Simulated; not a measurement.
# PdBr6Ca, PBE +U: a self-consistent calculation at fixed positions

Program: an electronic-structure code (development build), plane waves with its own PAW datasets. The cell is a known structure type with other elements put in, at an estimated volume. It was generated, and needn't be a real material.

## Input

Lengths are in Å, energies in eV and positions fractional. Keys for the starting density, mixing and convergence are left out.

```yaml
crystal:
  lattice:
    - [6.799739, 0.0, 0.0]
    - [-3.399869, 5.888755, 0.0]
    - [-3.399869, 1.962918, 6.393143]
  atoms:
    - { symbol: Pd, position: [0.0, 0.0, 0.0] }
    - { symbol: Br, position: [0.245, 0.095, 0.79] }
    - { symbol: Br, position: [0.905, 0.36, 0.79] }
    - { symbol: Br, position: [0.64, 0.755, 0.79] }
    - { symbol: Br, position: [0.755, 0.905, 0.21] }
    - { symbol: Br, position: [0.095, 0.64, 0.21] }
    - { symbol: Br, position: [0.36, 0.245, 0.21] }
    - { symbol: Ca, position: [0.5, 0.5, 0.5] }
kpoints:
  mp_grid: { grid: [3, 3, 3], shift: [0.0, 0.0, 0.5] }
magnetization:
  spin_polarized: true
  magnetic_field: -6.32
scf:
  occupations: { method: cold, width: 0.0309 }
hamiltonian:
  pseudopotentials: { kind: paw }
  xc: pbe
  hubbard:
    projectors: all-electron-ortho-atomic
    sites: [{ species: Pd, l: d, u_eff: 0.79 }]
basis:
  ecutwfc: 420
```

## Result

- Free energy: -25494.6166 eV per cell, -3186.8271 eV per atom (its zero depends on the PAW datasets)
- Energy extrapolated to zero smearing: -25494.6166 eV per cell
- Valence electrons: 70
- k-points at the start of the run: 6
- Spin: collinear, with every site's spin moment under 0.01 μB

Electrons near each atom are the smooth valence density's integral over a sphere (radii in Å: Pd 1.40, Br 1.40, Ca 1.40). The spheres may overlap, only waves up to 11 Å⁻¹ are summed, and the values aren't ionic charges.

| Atom | Electrons |
|---|---|
| Pd 1 | 17.40 |
| Br 2 | 6.07 |
| Br 3 | 6.07 |
| Br 4 | 6.07 |
| Br 5 | 6.07 |
| Br 6 | 6.07 |
| Br 7 | 6.07 |
| Ca 8 | 8.37 |

Eigenvalues of the Hubbard occupation matrices (spin up; spin down):

- Pd 1 4d: 0.70 0.70 0.99 0.99 0.99; 0.70 0.70 0.99 0.99 0.99

Long-wave Fourier components of the smooth valence density, as its integral over the cell times exp(-iG·r), in electrons:

| h k l | d, Å | Re | Im |
|---|---|---|---|
| 0 0 1 | 6.393 | 16.4 | 0.00 |
| 0 1 0 | 5.629 | 10.0 | 0.00 |
| 1 -1 -1 | 5.629 | 10.0 | 0.00 |
| 1 0 0 | 5.629 | 10.0 | 0.00 |
| 0 1 1 | 5.018 | 26.3 | 0.00 |
| 1 -1 0 | 5.018 | 26.3 | 0.00 |
| 1 0 -1 | 5.018 | 26.3 | 0.00 |
| 0 1 -1 | 3.718 | 17.3 | 0.00 |
| 1 0 1 | 3.718 | 17.3 | 0.00 |
| 1 -1 -2 | 3.718 | 17.3 | 0.00 |
| 1 -2 -1 | 3.400 | 8.82 | 0.00 |
| 1 1 0 | 3.400 | 8.82 | 0.00 |
| 2 -1 -1 | 3.400 | 8.82 | 0.00 |
| 0 1 2 | 3.214 | 5.90 | 0.00 |

This state isn't known to be the ground state.
